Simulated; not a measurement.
# CoSe4OCu2, PBE: a self-consistent calculation at fixed positions

Program: an electronic-structure code (development build), plane waves with its own PAW datasets. The cell is a known structure type with other elements put in, at an estimated volume. It was generated, and needn't be a real material.

## Input

Lengths are in Å, energies in eV and positions fractional. Keys for the starting density, mixing and convergence are left out.

```yaml
crystal:
  lattice:
    - [0.0, 5.493105, 0.0]
    - [5.493105, 0.0, 0.0]
    - [2.746553, 2.746553, -5.483122]
  atoms:
    - { symbol: Co, position: [0.0, 0.0, 0.0] }
    - { symbol: Se, position: [0.3702, 0.3702, 0.7384] }
    - { symbol: Se, position: [0.6298, 0.1086, 0.2616] }
    - { symbol: Se, position: [0.8914, 0.8914, 0.7384] }
    - { symbol: Se, position: [0.1086, 0.6298, 0.2616] }
    - { symbol: O, position: [0.5, 0.5, 0.0] }
    - { symbol: Cu, position: [0.75, 0.25, 0.5] }
    - { symbol: Cu, position: [0.25, 0.75, 0.5] }
kpoints:
  mp_grid: { grid: [4, 4, 4], shift: [0.0, 0.0, 0.0] }
magnetization:
  spin_polarized: false
scf:
  occupations: { method: fermi_dirac }
  lower_state_search: "off"
hamiltonian:
  pseudopotentials: { kind: paw }
  xc: pbe
basis:
  ecutwfc: 420
```

## Result

- Free energy: -40817.0768 eV per cell, -5102.1346 eV per atom (its zero depends on the PAW datasets)
- Energy extrapolated to zero smearing: -40816.9464 eV per cell
- Valence electrons: 125
- k-points at the start of the run: 13
- Spin: not polarised

Electrons near each atom are the smooth valence density's integral over a sphere (radii in Å: Co 1.39, Se 1.40, O 0.95, Cu 1.40). The spheres may overlap, only waves up to 11 Å⁻¹ are summed, and the values aren't ionic charges.

| Atom | Electrons |
|---|---|
| Co 1 | 16.68 |
| Se 2 | 14.98 |
| Se 3 | 14.98 |
| Se 4 | 14.98 |
| Se 5 | 14.98 |
| O 6 | 5.29 |
| Cu 7 | 18.79 |
| Cu 8 | 18.79 |

Long-wave Fourier components of the smooth valence density, as its integral over the cell times exp(-iG·r), in electrons:

| h k l | d, Å | Re | Im |
|---|---|---|---|
| 0 0 1 | 5.483 | -17.9 | 0.00 |
| 0 1 0 | 4.911 | 12.1 | 0.00 |
| 0 1 1 | 4.911 | 12.1 | 0.00 |
| 1 0 0 | 4.911 | 12.1 | 0.00 |
| 1 0 1 | 4.911 | 12.1 | 0.00 |
| 1 1 1 | 3.884 | -12.8 | 0.00 |
| 1 -1 0 | 3.884 | -12.8 | 0.00 |
| 1 1 0 | 3.170 | 47.1 | 44.4 |
| 1 1 2 | 3.170 | 47.1 | -44.4 |
| 1 -1 1 | 3.170 | 47.1 | 44.4 |
| 1 -1 -1 | 3.170 | 47.1 | -44.4 |
| 0 1 2 | 3.043 | 5.97 | 0.00 |
| 0 1 -1 | 3.043 | 5.97 | 0.00 |
| 1 0 2 | 3.043 | 5.97 | 0.00 |

This state isn't known to be the ground state.
